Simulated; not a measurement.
# Sb2Pt2Zn2, a composed functional: a self-consistent calculation at fixed positions

Program: an electronic-structure code (development build), plane waves with its own PAW datasets. The cell is a known structure type with other elements put in, at an estimated volume, with no exact symmetry. It was generated, and needn't be a real material.

## Input

Lengths are in Å, energies in eV and positions fractional. Keys for the starting density, mixing and convergence are left out.

```yaml
crystal:
  lattice:
    - [4.65809285, 0.00501646, -0.03483677]
    - [-2.32470209, 4.09344721, 0.04545769]
    - [-0.04488272, 0.04171237, 6.06323151]
  atoms:
    - { symbol: Sb, position: [0.319784, 0.65944, 0.74723] }
    - { symbol: Sb, position: [0.661703, 0.329921, 0.248005] }
    - { symbol: Pt, position: [0.342981, 0.685848, 0.260643] }
    - { symbol: Pt, position: [0.675195, 0.348049, 0.755311] }
    - { symbol: Zn, position: [0.977811, 0.989592, 0.99282] }
    - { symbol: Zn, position: [0.998888, 0.991406, 0.495547] }
kpoints:
  mp_grid: { grid: [5, 5, 3], shift: [0.5, 0.0, 0.0] }
magnetization:
  spin_polarized: false
scf:
  occupations: { method: fermi_dirac }
  lower_state_search: "off"
hamiltonian:
  pseudopotentials: { kind: paw }
  xc:
    exchange: { pbe: { weight: 1.0, kappa: 1.117, mu: 0.2257 } }
    correlation: lda
basis:
  ecutwfc: 420
```

## Result

- Free energy: -45085.9925 eV per cell, -7514.3321 eV per atom (its zero depends on the PAW datasets)
- Energy extrapolated to zero smearing: -45085.9305 eV per cell
- Valence electrons: 90
- k-points at the start of the run: 38
- Spin: not polarised

Electrons near each atom are the smooth valence density's integral over a sphere (radii in Å: Sb 1.40, Pt 1.40, Zn 1.40). The spheres may overlap, only waves up to 11 Å⁻¹ are summed, and the values aren't ionic charges.

| Atom | Electrons |
|---|---|
| Sb 1 | 13.19 |
| Sb 2 | 13.19 |
| Pt 3 | 17.05 |
| Pt 4 | 17.06 |
| Zn 5 | 11.05 |
| Zn 6 | 11.05 |

Long-wave Fourier components of the smooth valence density, as its integral over the cell times exp(-iG·r), in electrons:

| h k l | d, Å | Re | Im |
|---|---|---|---|
| 0 0 1 | 6.062 | -0.60 | 0.21 |
| 0 1 0 | 4.096 | -5.06 | 2.21 |
| 1 0 0 | 4.053 | -4.77 | 1.60 |
| 1 -1 0 | 4.045 | -5.68 | -0.70 |
| 0 1 1 | 3.416 | 4.37 | -3.92 |
| 1 -1 -1 | 3.396 | -3.78 | -0.96 |
| 1 0 -1 | 3.379 | 4.01 | 0.15 |
| 0 1 -1 | 3.372 | -4.11 | 1.44 |
| 1 0 1 | 3.360 | -3.63 | 4.80 |
| 1 -1 1 | 3.334 | 4.23 | 0.56 |
| 0 0 2 | 3.031 | -22.9 | 2.94 |
| 0 1 2 | 2.453 | 30.2 | 0.81 |
| 1 -1 -2 | 2.449 | 31.6 | 0.47 |
| 1 0 -2 | 2.435 | 30.0 | 0.54 |

This state isn't known to be the ground state.
